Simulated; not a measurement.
# ScF6Cs2, a composed functional: a self-consistent calculation at fixed positions

Program: an electronic-structure code (development build), plane waves with its own PAW datasets. The cell is a known structure type with other elements put in, then strained and with its atoms displaced. It was generated, and needn't be a real material.

## Input

Lengths are in Å, energies in eV and positions fractional. Keys for the starting density, mixing and convergence are left out.

```yaml
crystal:
  lattice:
    - [3.12562, 5.471663, 0.014458]
    - [-3.196828, 5.512775, -0.011203]
    - [0.020057, 0.001469, 4.949035]
  atoms:
    - { symbol: Sc, position: [0.994296, 0.998707, 0.00173] }
    - { symbol: F, position: [0.154589, 0.681178, 0.19861] }
    - { symbol: F, position: [0.161147, 0.163903, 0.189359] }
    - { symbol: F, position: [0.686892, 0.15548, 0.196351] }
    - { symbol: F, position: [0.83928, 0.327861, 0.794259] }
    - { symbol: F, position: [0.317829, 0.844091, 0.804694] }
    - { symbol: F, position: [0.82998, 0.850145, 0.805117] }
    - { symbol: Cs, position: [0.337213, 0.334725, 0.692528] }
    - { symbol: Cs, position: [0.673833, 0.66432, 0.300515] }
kpoints:
  mp_grid: { grid: [2, 2, 2], shift: [0, 0, 0] }
magnetization:
  spin_polarized: false
scf:
  occupations: { method: fermi_dirac }
hamiltonian:
  pseudopotentials: { kind: paw }
  xc:
    exchange: pbe
    correlation: pbe
    exx: { coeff: 0.141, omega: 0.273 }
total_charge: 1
basis:
  ecutwfc: 420
```

## Result

The hybrid ran on the mesh above. Its free energy and density were then corrected to a 4×3×4 mesh, by adding the change that a PBE run showed between the two meshes.

- Free energy: -18342.3702 eV per cell, -2038.0411 eV per atom (its zero depends on the PAW datasets)
- Valence electrons: 70
- k-points at the start of the run: 8
- Spin: not polarised

Electrons near each atom are the smooth valence density's integral over a sphere (radii in Å: Sc 1.40, F 0.96, Cs 1.40). The spheres may overlap, only waves up to 11 Å⁻¹ are summed, and the values aren't ionic charges.

| Atom | Electrons |
|---|---|
| Sc 1 | 10.20 |
| F 2 | 6.60 |
| F 3 | 6.57 |
| F 4 | 6.63 |
| F 5 | 6.57 |
| F 6 | 6.59 |
| F 7 | 6.61 |
| Cs 8 | 6.65 |
| Cs 9 | 6.65 |

Long-wave Fourier components of the smooth valence density, as its integral over the cell times exp(-iG·r), in electrons:

| h k l | d, Å | Re | Im |
|---|---|---|---|
| 0 1 0 | 5.510 | 11.1 | -0.08 |
| 1 1 0 | 5.492 | 10.4 | 0.55 |
| 1 0 0 | 5.449 | 11.1 | 0.94 |
| 0 0 1 | 4.949 | 17.3 | -0.03 |
| 0 1 -1 | 3.694 | 13.2 | 0.18 |
| 1 1 1 | 3.678 | 13.1 | 0.23 |
| 1 0 1 | 3.677 | 9.13 | -0.73 |
| 1 1 -1 | 3.675 | 8.15 | 0.04 |
| 0 1 1 | 3.670 | 9.97 | 0.34 |
| 1 0 -1 | 3.650 | 13.0 | 0.87 |
| 1 2 0 | 3.186 | 2.15 | 1.11 |
| 1 -1 0 | 3.161 | 2.12 | 0.39 |
| 2 1 0 | 3.151 | 1.98 | 0.39 |
| 0 2 0 | 2.755 | -10.8 | 0.78 |

This state isn't known to be the ground state.
